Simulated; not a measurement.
# LaO6Ba2Ru, r2SCAN: a self-consistent calculation at fixed positions

Program: an electronic-structure code (development build), plane waves with its own PAW datasets. The cell is disordered. It was generated, and needn't be a real material.

## Input

Lengths are in Å, energies in eV and positions fractional. Keys for the starting density, mixing and convergence are left out.

```yaml
crystal:
  lattice:
    - [5.064223, -0.212063, -0.109873]
    - [0.381728, 5.871596, -0.236895]
    - [0.161125, 0.69337, 5.422803]
  atoms:
    - { symbol: La, position: [0.714331, 0.637193, 0.716211] }
    - { symbol: O, position: [0.961278, 0.983528, 0.284363] }
    - { symbol: O, position: [0.951977, 0.685726, 0.284132] }
    - { symbol: O, position: [0.193125, 0.605054, 0.064773] }
    - { symbol: O, position: [0.477795, 0.448949, 0.086346] }
    - { symbol: Ba, position: [0.461749, 0.93593, 0.204436] }
    - { symbol: Ba, position: [0.176344, 0.208778, 0.679379] }
    - { symbol: Ru, position: [0.910154, 0.342341, 0.161557] }
    - { symbol: O, position: [0.216314, 0.621296, 0.467861] }
    - { symbol: O, position: [0.656834, 0.226939, 0.880165] }
kpoints:
  mp_grid: { grid: [4, 3, 4], shift: [0.5, 0.0, 0.5] }
magnetization:
  spin_polarized: false
scf:
  occupations: { method: fermi_dirac }
  lower_state_search: "off"
hamiltonian:
  pseudopotentials: { kind: paw }
  xc: r2scan
basis:
  ecutwfc: 500
```

## Result

- Free energy: -27486.8485 eV per cell, -2748.6848 eV per atom (its zero depends on the PAW datasets)
- Energy extrapolated to zero smearing: -27486.7347 eV per cell
- Valence electrons: 83
- k-points at the start of the run: 24
- Spin: not polarised

Electrons near each atom are the smooth valence density's integral over a sphere (radii in Å: La 1.40, O 0.95, Ba 1.40, Ru 1.40). The spheres may overlap, only waves up to 11 Å⁻¹ are summed, and the values aren't ionic charges.

| Atom | Electrons |
|---|---|
| La 1 | 8.17 |
| O 2 | 5.60 |
| O 3 | 5.53 |
| O 4 | 5.54 |
| O 5 | 5.53 |
| Ba 6 | 7.50 |
| Ba 7 | 7.45 |
| Ru 8 | 15.07 |
| O 9 | 5.56 |
| O 10 | 5.62 |

Long-wave Fourier components of the smooth valence density, as the integral over the cell of the density times exp(-iG·r), in electrons:

| h k l | d, Å | Re | Im |
|---|---|---|---|
| 0 1 0 | 5.864 | -13.9 | -4.11 |
| 0 0 1 | 5.448 | 10.6 | -17.6 |
| 1 0 0 | 5.068 | 11.2 | 3.07 |
| 0 1 1 | 4.180 | -2.69 | -10.1 |
| 1 1 0 | 3.881 | 2.85 | -2.36 |
| 0 1 -1 | 3.826 | -9.43 | -10.8 |
| 1 -1 0 | 3.790 | -9.17 | 2.20 |
| 1 0 1 | 3.712 | -5.32 | -6.33 |
| 1 0 -1 | 3.710 | -4.01 | 18.4 |
| 1 1 1 | 3.252 | 6.43 | -5.44 |
| 1 -1 -1 | 3.197 | -12.5 | -10.7 |
| 1 1 -1 | 3.076 | 4.24 | 2.99 |
| 1 -1 1 | 3.032 | -3.95 | 11.0 |
| 0 2 0 | 2.932 | -3.02 | -3.93 |

This state isn't known to be the ground state.
